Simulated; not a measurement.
# Se4Li2Nb2, r2SCAN: a self-consistent calculation at fixed positions

Program: an electronic-structure code (development build), plane waves with its own PAW datasets. The cell is disordered. It was generated, and needn't be a real material.

## Input

Lengths are in Å, energies in eV and positions fractional. Keys for the starting density, mixing and convergence are left out.

```yaml
crystal:
  lattice:
    - [4.857039, 0.233926, 0.450964]
    - [1.511372, 6.140661, 0.737831]
    - [0.59639, 0.730733, 5.082968]
  atoms:
    - { symbol: Se, position: [0.035625, 0.419095, 0.872841] }
    - { symbol: Se, position: [0.079075, 0.030181, 0.106757] }
    - { symbol: Se, position: [0.565072, 0.924907, 0.312357] }
    - { symbol: Se, position: [0.010714, 0.652227, 0.182436] }
    - { symbol: Li, position: [0.137764, 0.772911, 0.565717] }
    - { symbol: Li, position: [0.611353, 0.2586, 0.92733] }
    - { symbol: Nb, position: [0.43701, 0.336143, 0.43758] }
    - { symbol: Nb, position: [0.576307, 0.788488, 0.855683] }
kpoints:
  mp_grid: { grid: [4, 3, 4], shift: [0.5, 0.5, 0.0] }
magnetization:
  spin_polarized: false
scf:
  occupations: { method: fermi_dirac, width: 0.059 }
  lower_state_search: "off"
hamiltonian:
  pseudopotentials: { kind: paw }
  xc: r2scan
basis:
  ecutwfc: 500
```

## Result

- Free energy: -31445.6939 eV per cell, -3930.7117 eV per atom (its zero depends on the PAW datasets)
- Energy extrapolated to zero smearing: -31445.6583 eV per cell
- Valence electrons: 96
- k-points at the start of the run: 24
- Spin: not polarised

Electrons near each atom are the smooth valence density's integral over a sphere (radii in Å: Se 1.40, Li 1.40, Nb 1.40). The spheres may overlap, only waves up to 11 Å⁻¹ are summed, and the values aren't ionic charges.

| Atom | Electrons |
|---|---|
| Se 1 | 15.31 |
| Se 2 | 15.31 |
| Se 3 | 15.33 |
| Se 4 | 15.33 |
| Li 5 | 3.11 |
| Li 6 | 3.08 |
| Nb 7 | 11.14 |
| Nb 8 | 11.20 |

Long-wave Fourier components of the smooth valence density, as its integral over the cell times exp(-iG·r), in electrons:

| h k l | d, Å | Re | Im |
|---|---|---|---|
| 0 1 0 | 5.923 | 3.33 | 9.67 |
| 0 0 1 | 4.916 | 17.5 | -17.5 |
| 1 0 0 | 4.622 | 8.11 | -4.50 |
| 0 1 1 | 4.301 | 8.18 | -11.9 |
| 1 1 0 | 4.185 | -23.2 | 3.44 |
| 1 1 1 | 3.777 | 9.93 | -15.8 |
| 1 0 1 | 3.636 | 23.4 | -2.57 |
| 0 1 -1 | 3.416 | -8.65 | 18.2 |
| 1 -1 0 | 3.270 | -6.85 | 4.03 |
| 1 0 -1 | 3.150 | 25.3 | 0.73 |
| 0 2 0 | 2.962 | 6.03 | 13.3 |
| 1 2 1 | 2.868 | -10.1 | 9.27 |
| 0 2 1 | 2.843 | -3.50 | -17.1 |
| 1 2 0 | 2.835 | 10.0 | -24.3 |

This state isn't known to be the ground state.
